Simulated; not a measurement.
# Na2Cr2S4, a composed functional: a self-consistent calculation at fixed positions

Program: an electronic-structure code (development build), plane waves with its own PAW datasets. The cell is strained, with displaced atoms. It was generated, and needn't be a real material.

## Input

Lengths are in Å, energies in eV and positions fractional. Keys for the starting density, mixing and convergence are left out.

```yaml
crystal:
  lattice:
    - [5.273593, 3.030358, -0.00553]
    - [-1.765602, 3.043761, 0.00119]
    - [-0.002274, -2.027971, 6.451952]
  atoms:
    - { symbol: Na, position: [0.238987, 0.76552, 0.535218] }
    - { symbol: Na, position: [0.747198, 0.257081, 0.527469] }
    - { symbol: Cr, position: [0.995092, 0.911443, 0.990584] }
    - { symbol: Cr, position: [0.489862, 0.539983, 0.968582] }
    - { symbol: S, position: [0.059824, 0.376803, 0.792882] }
    - { symbol: S, position: [0.666624, 0.878177, 0.786101] }
    - { symbol: S, position: [0.402618, 0.998375, 0.196387] }
    - { symbol: S, position: [0.894141, 0.651513, 0.216765] }
kpoints:
  mp_grid: { grid: [3, 5, 3], shift: [0.0, 0.5, 0.0] }
magnetization:
  spin_polarized: false
scf:
  occupations: { method: cold, width: 0.2405 }
  lower_state_search: "off"
hamiltonian:
  pseudopotentials: { kind: paw }
  xc: { exchange: r2scan, correlation: pbesol }
basis:
  ecutwfc: 500
```

## Result

- Free energy: -13391.9051 eV per cell, -1673.9881 eV per atom (its zero depends on the PAW datasets)
- Energy extrapolated to zero smearing: -13391.8796 eV per cell
- Valence electrons: 70
- k-points at the start of the run: 23
- Spin: not polarised

Electrons near each atom are the smooth valence density's integral over a sphere (radii in Å: Na 1.40, Cr 1.40, S 1.32). The spheres may overlap, only waves up to 11 Å⁻¹ are summed, and the values aren't ionic charges.

| Atom | Electrons |
|---|---|
| Na 1 | 8.30 |
| Na 2 | 8.58 |
| Cr 3 | 13.92 |
| Cr 4 | 13.45 |
| S 5 | 5.67 |
| S 6 | 5.61 |
| S 7 | 5.52 |
| S 8 | 5.47 |

Long-wave Fourier components of the smooth valence density, as the integral over the cell of the density times exp(-iG·r), in electrons:

| h k l | d, Å | Re | Im |
|---|---|---|---|
| 0 0 1 | 6.452 | 14.1 | 6.47 |
| 1 0 0 | 6.007 | 2.44 | 2.34 |
| 1 0 -1 | 4.787 | 1.34 | -0.66 |
| 1 0 1 | 4.088 | -1.24 | -0.18 |
| 0 1 0 | 3.395 | 0.53 | 10.5 |
| 0 1 -1 | 3.394 | -2.29 | 10.9 |
| 0 0 2 | 3.226 | 20.9 | -0.60 |
| 1 0 -2 | 3.048 | 1.06 | -0.12 |
| 1 -1 0 | 3.015 | 1.19 | -2.36 |
| 1 1 -1 | 3.004 | 1.53 | -1.13 |
| 2 0 0 | 3.003 | 7.60 | 1.51 |
| 1 -1 1 | 2.909 | 20.0 | 0.93 |
| 2 0 -1 | 2.903 | 23.1 | 4.29 |
| 1 1 0 | 2.900 | 20.5 | 1.96 |

This state isn't known to be the ground state. Spin polarisation was switched off, and a magnetic state may lie much lower.
